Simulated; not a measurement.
# Lu2Si8Os6, PBE: a self-consistent calculation at fixed positions

Program: an electronic-structure code (development build), plane waves with its own PAW datasets. The cell is a known structure type with other elements put in, at an estimated volume. It was generated, and needn't be a real material.

## Input

Lengths are in Å, energies in eV and positions fractional. Keys for the starting density, mixing and convergence are left out.

```yaml
crystal:
  lattice:
    - [3.370241, 0.0, 0.0]
    - [1.68512, -6.860699, 0.0]
    - [0.0, 0.0, -11.290445]
  atoms:
    - { symbol: Lu, position: [0.5, 0.0, 0.0] }
    - { symbol: Lu, position: [0.5, 0.0, 0.5] }
    - { symbol: Si, position: [0.156, 0.688, 0.891] }
    - { symbol: Si, position: [0.844, 0.312, 0.391] }
    - { symbol: Si, position: [0.844, 0.312, 0.109] }
    - { symbol: Si, position: [0.156, 0.688, 0.609] }
    - { symbol: Si, position: [0.377, 0.246, 0.75] }
    - { symbol: Si, position: [0.623, 0.754, 0.25] }
    - { symbol: Os, position: [0.0149, 0.9702, 0.75] }
    - { symbol: Os, position: [0.9851, 0.0298, 0.25] }
    - { symbol: Si, position: [0.655, 0.69, 0.75] }
    - { symbol: Si, position: [0.345, 0.31, 0.25] }
    - { symbol: Os, position: [0.2002, 0.5996, 0.3927] }
    - { symbol: Os, position: [0.7998, 0.4004, 0.8927] }
    - { symbol: Os, position: [0.7998, 0.4004, 0.6073] }
    - { symbol: Os, position: [0.2002, 0.5996, 0.1073] }
kpoints:
  mp_grid: { grid: [6, 3, 2], shift: [0.0, 0.0, 0.5] }
magnetization:
  spin_polarized: false
scf:
  occupations: { method: fermi_dirac }
  lower_state_search: "off"
hamiltonian:
  pseudopotentials: { kind: paw }
  xc: pbe
basis:
  ecutwfc: 420
```

## Result

- Free energy: -102860.0866 eV per cell, -6428.7554 eV per atom (its zero depends on the PAW datasets)
- Energy extrapolated to zero smearing: -102859.8102 eV per cell
- Valence electrons: 178
- k-points at the start of the run: 10
- Spin: not polarised

Electrons near each atom are the smooth valence density's integral over a sphere (radii in Å: Lu 1.40, Si 1.40, Os 1.40). The spheres may overlap, only waves up to 11 Å⁻¹ are summed, and the values aren't ionic charges.

| Atom | Electrons |
|---|---|
| Lu 1 | 22.81 |
| Lu 2 | 22.81 |
| Si 3 | 3.91 |
| Si 4 | 3.91 |
| Si 5 | 3.91 |
| Si 6 | 3.91 |
| Si 7 | 3.70 |
| Si 8 | 3.70 |
| Os 9 | 14.95 |
| Os 10 | 14.95 |
| Si 11 | 4.19 |
| Si 12 | 4.19 |
| Os 13 | 14.83 |
| Os 14 | 14.83 |
| Os 15 | 14.83 |
| Os 16 | 14.83 |

Long-wave Fourier components of the smooth valence density, as its integral over the cell times exp(-iG·r), in electrons:

| h k l | d, Å | Re | Im |
|---|---|---|---|
| 0 1 0 | 6.861 | 20.6 | 0.00 |
| 0 1 1 | 5.863 | 8.61 | 0.00 |
| 0 1 -1 | 5.863 | -8.61 | 0.00 |
| 0 0 2 | 5.645 | 19.9 | 0.00 |
| 0 1 2 | 4.359 | 9.16 | 0.00 |
| 0 1 -2 | 4.359 | 9.16 | 0.00 |
| 0 2 0 | 3.430 | 59.6 | 0.00 |
| 0 1 3 | 3.300 | 20.1 | 0.00 |
| 0 1 -3 | 3.300 | -20.1 | 0.00 |
| 0 2 1 | 3.282 | -26.4 | 0.00 |
| 0 2 -1 | 3.282 | 26.4 | 0.00 |
| 1 1 0 | 3.273 | -4.39 | 0.00 |
| 1 0 0 | 3.273 | -4.38 | 0.00 |
| 1 0 1 | 3.143 | -18.6 | 0.00 |

This state isn't known to be the ground state.
